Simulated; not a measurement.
# H4Te4Cs4, PBEsol with spin-orbit coupling: a self-consistent calculation at fixed positions

Program: an electronic-structure code (development build), plane waves with its own PAW datasets. The cell is a known structure type with other elements put in, then strained and with its atoms displaced. It was generated, and needn't be a real material.

## Input

Lengths are in Å, energies in eV and positions fractional. Keys for the starting density, mixing and convergence are left out.

```yaml
crystal:
  lattice:
    - [-0.030704, 5.545132, 5.497552]
    - [5.352914, 0.047432, 5.419417]
    - [5.424908, 5.53899, -0.024561]
  atoms:
    - { symbol: H, position: [0.377068, 0.413985, 0.452417] }
    - { symbol: H, position: [0.756293, 0.412593, 0.413026] }
    - { symbol: H, position: [0.40385, 0.387307, 0.806792] }
    - { symbol: H, position: [0.43347, 0.767771, 0.383362] }
    - { symbol: Te, position: [0.168849, 0.145628, 0.059357] }
    - { symbol: Te, position: [0.619527, 0.091289, 0.150007] }
    - { symbol: Te, position: [0.086961, 0.160138, 0.643378] }
    - { symbol: Te, position: [0.084494, 0.604846, 0.129351] }
    - { symbol: Cs, position: [0.65891, 0.623901, 0.604703] }
    - { symbol: Cs, position: [0.091503, 0.628824, 0.661307] }
    - { symbol: Cs, position: [0.623066, 0.654636, 0.093095] }
    - { symbol: Cs, position: [0.610759, 0.105021, 0.65881] }
kpoints:
  mp_grid: { grid: [3, 3, 3], shift: [0.0, 0.0, 0.5] }
magnetization:
  noncollinear: true
  spin_orbit: true
scf:
  occupations: { method: fermi_dirac }
hamiltonian:
  pseudopotentials: { kind: paw_fr }
  xc: pbesol
basis:
  ecutwfc: 420
```

## Result

- Free energy: -50035.0257 eV per cell, -4169.5855 eV per atom (its zero depends on the PAW datasets)
- Energy extrapolated to zero smearing: -50034.8858 eV per cell
- Valence electrons: 104
- k-points at the start of the run: 14
- Spin: spinor wavefunctions, with every site's spin moment under 0.01 μB

Electrons near each atom are the smooth valence density's integral over a sphere (radii in Å: H 0.66, Te 1.40, Cs 1.40). The spheres may overlap, only waves up to 11 Å⁻¹ are summed, and the values aren't ionic charges.

| Atom | Electrons |
|---|---|
| H 1 | 0.56 |
| H 2 | 0.57 |
| H 3 | 0.55 |
| H 4 | 0.56 |
| Te 5 | 13.92 |
| Te 6 | 13.89 |
| Te 7 | 13.90 |
| Te 8 | 13.90 |
| Cs 9 | 6.75 |
| Cs 10 | 6.75 |
| Cs 11 | 6.75 |
| Cs 12 | 6.76 |

Long-wave Fourier components of the smooth valence density, as its integral over the cell times exp(-iG·r), in electrons:

| h k l | d, Å | Re | Im |
|---|---|---|---|
| 1 0 0 | 6.353 | 10.1 | -6.47 |
| 0 0 1 | 6.345 | 13.0 | -4.23 |
| 1 1 1 | 6.305 | 4.01 | 12.9 |
| 0 1 0 | 6.233 | 6.34 | -11.4 |
| 1 0 1 | 5.518 | 3.91 | 0.23 |
| 1 1 0 | 5.470 | -16.8 | -0.22 |
| 0 1 1 | 5.403 | 9.21 | -0.07 |
| 2 1 1 | 3.904 | -0.87 | 10.6 |
| 1 0 -1 | 3.881 | -1.69 | -11.5 |
| 1 1 2 | 3.876 | 1.02 | -2.20 |
| 0 1 -1 | 3.866 | -1.39 | -1.67 |
| 1 -1 0 | 3.846 | -0.51 | 3.08 |
| 1 2 1 | 3.808 | 0.81 | -5.08 |
| 2 1 2 | 3.329 | -6.89 | 14.6 |

This state isn't known to be the ground state.
